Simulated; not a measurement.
# B4Tb2, PBE: a self-consistent calculation at fixed positions

Program: an electronic-structure code (development build), plane waves with its own PAW datasets. The cell matches entry 1510844 of the Crystallography Open Database, at 1.030 times its volume per atom.

## Input

Lengths are in Å, energies in eV and positions fractional. Keys for the starting density, mixing and convergence are left out.

```yaml
crystal:
  lattice:
    - [3.32839309, 0.0, 3.92666172]
    - [-1.66419654, 2.88247343, 0.0]
    - [3.32839309, 0.0, -3.92666172]
  atoms:
    - { symbol: B, position: [0.41665, 0.6667, 0.91665] }
    - { symbol: B, position: [0.91665, 0.6667, 0.41665] }
    - { symbol: B, position: [0.0833, 0.3333, 0.5833] }
    - { symbol: B, position: [0.5833, 0.3333, 0.0833] }
    - { symbol: Tb, position: [0.0, 0.0, 0.0], spin: 0.38 }
    - { symbol: Tb, position: [0.5, 0.0, 0.5], spin: -0.38 }
kpoints:
  mp_grid: { grid: [4, 6, 4], shift: [0.5, 0.5, 0.5] }
magnetization:
  spin_polarized: true
scf:
  occupations: { method: fermi_dirac, width: 0.0526 }
  lower_state_search: "off"
hamiltonian:
  pseudopotentials: { kind: paw }
  xc: pbe
basis:
  ecutwfc: 420
```

## Result

- Free energy: -20514.3444 eV per cell, -3419.0574 eV per atom (its zero depends on the PAW datasets)
- Valence electrons: 50
- Spin: collinear
- Total spin moment of the cell: about -12.3 μB

Electrons near each atom are the smooth valence density's integral over a sphere (radii in Å: B 1.15, Tb 1.40). The spheres may overlap, only waves up to 11 Å⁻¹ are summed, and the values aren't ionic charges. The spin moments are the program's own, from other spheres that don't overlap.

| Atom | Electrons | Spin moment, μB |
|---|---|---|
| B 1 | 2.89 | 0.00 |
| B 2 | 2.89 | 0.00 |
| B 3 | 2.89 | 0.00 |
| B 4 | 2.89 | 0.00 |
| Tb 5 | 16.90 | -6.05 |
| Tb 6 | 16.90 | -6.05 |

Long-wave Fourier components of the smooth valence density, as its integral over the cell times exp(-iG·r), in electrons:

| h k l | d, Å | Re | Im |
|---|---|---|---|
| 1 0 -1 | 3.927 | 19.8 | 0.00 |
| 0 1 0 | 2.882 | 19.6 | 0.00 |
| 1 0 1 | 2.882 | 19.5 | 0.00 |
| 1 -1 1 | 2.882 | 19.5 | 0.00 |
| 1 1 -1 | 2.324 | 19.7 | 0.00 |
| 1 -1 -1 | 2.324 | 19.7 | 0.00 |
| 0 0 2 | 2.324 | 19.7 | 0.00 |
| 2 0 0 | 2.324 | 19.7 | 0.00 |
| 0 1 -2 | 2.324 | 19.7 | 0.00 |
| 2 -1 0 | 2.324 | 19.7 | 0.00 |
| 2 0 -2 | 1.963 | 16.3 | 0.00 |
| 1 1 1 | 1.664 | 11.7 | 0.00 |
| 1 -2 1 | 1.664 | 11.7 | 0.00 |
| 2 -1 2 | 1.664 | 11.7 | 0.00 |

This state isn't known to be the ground state. An open f shell has many self-consistent states, and a run often ends in a higher one.
